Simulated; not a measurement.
# Ag2EuSi2, a composed functional: a self-consistent calculation at fixed positions

Program: an electronic-structure code (development build), plane waves with its own PAW datasets. The cell is strained, with displaced atoms. It was generated, and needn't be a real material.

## Input

Lengths are in Å, energies in eV and positions fractional. Keys for the starting density, mixing and convergence are left out.

```yaml
crystal:
  lattice:
    - [-0.009011, 4.232151, 0.041659]
    - [4.149924, -0.009011, 0.013708]
    - [2.052147, 2.055925, -5.658373]
  atoms:
    - { symbol: Ag, position: [0.799856, 0.252086, 0.482971] }
    - { symbol: Ag, position: [0.25549, 0.716641, 0.540406] }
    - { symbol: Eu, position: [0.011188, 0.029179, 0.986204] }
    - { symbol: Si, position: [0.409533, 0.330096, 0.230968] }
    - { symbol: Si, position: [0.601785, 0.642119, 0.764902] }
kpoints:
  mp_grid: { grid: [5, 5, 3], shift: [0.0, 0.5, 0.5] }
magnetization:
  spin_polarized: false
scf:
  occupations: { method: fermi_dirac }
  lower_state_search: "off"
hamiltonian:
  pseudopotentials: { kind: paw }
  xc: { exchange: { slater: 0.68, rpw86: 0.32 }, correlation: pbe }
basis:
  ecutwfc: 420
```

## Result

- Free energy: -24777.1734 eV per cell, -4955.4347 eV per atom (its zero depends on the PAW datasets)
- Energy extrapolated to zero smearing: -24776.7319 eV per cell
- Valence electrons: 63
- k-points at the start of the run: 38
- Spin: not polarised

Electrons near each atom are the smooth valence density's integral over a sphere (radii in Å: Ag 1.40, Eu 1.40, Si 1.40). The spheres may overlap, only waves up to 11 Å⁻¹ are summed, and the values aren't ionic charges.

| Atom | Electrons |
|---|---|
| Ag 1 | 18.21 |
| Ag 2 | 18.27 |
| Eu 3 | 14.68 |
| Si 4 | 3.23 |
| Si 5 | 3.41 |

Long-wave Fourier components of the smooth valence density, as the integral over the cell of the density times exp(-iG·r), in electrons:

| h k l | d, Å | Re | Im |
|---|---|---|---|
| 0 0 1 | 5.685 | -18.3 | 3.65 |
| 1 0 0 | 3.991 | 12.7 | -1.43 |
| 1 0 1 | 3.941 | 10.5 | -0.05 |
| 0 1 0 | 3.907 | 6.18 | -2.67 |
| 0 1 1 | 3.890 | 6.30 | -1.53 |
| 1 -1 0 | 2.969 | -12.8 | 7.58 |
| 1 1 1 | 2.956 | -13.4 | 2.28 |
| 1 0 -1 | 2.851 | 2.25 | -0.70 |
| 0 0 2 | 2.843 | 29.5 | -1.78 |
| 0 1 -1 | 2.808 | 16.7 | -1.13 |
| 1 0 2 | 2.796 | 5.02 | 2.59 |
| 0 1 2 | 2.789 | 15.4 | -0.33 |
| 1 1 0 | 2.643 | 30.0 | -3.80 |
| 1 -1 -1 | 2.642 | 30.8 | -4.27 |

This state isn't known to be the ground state. Spin polarisation was switched off, and a magnetic state may lie much lower.
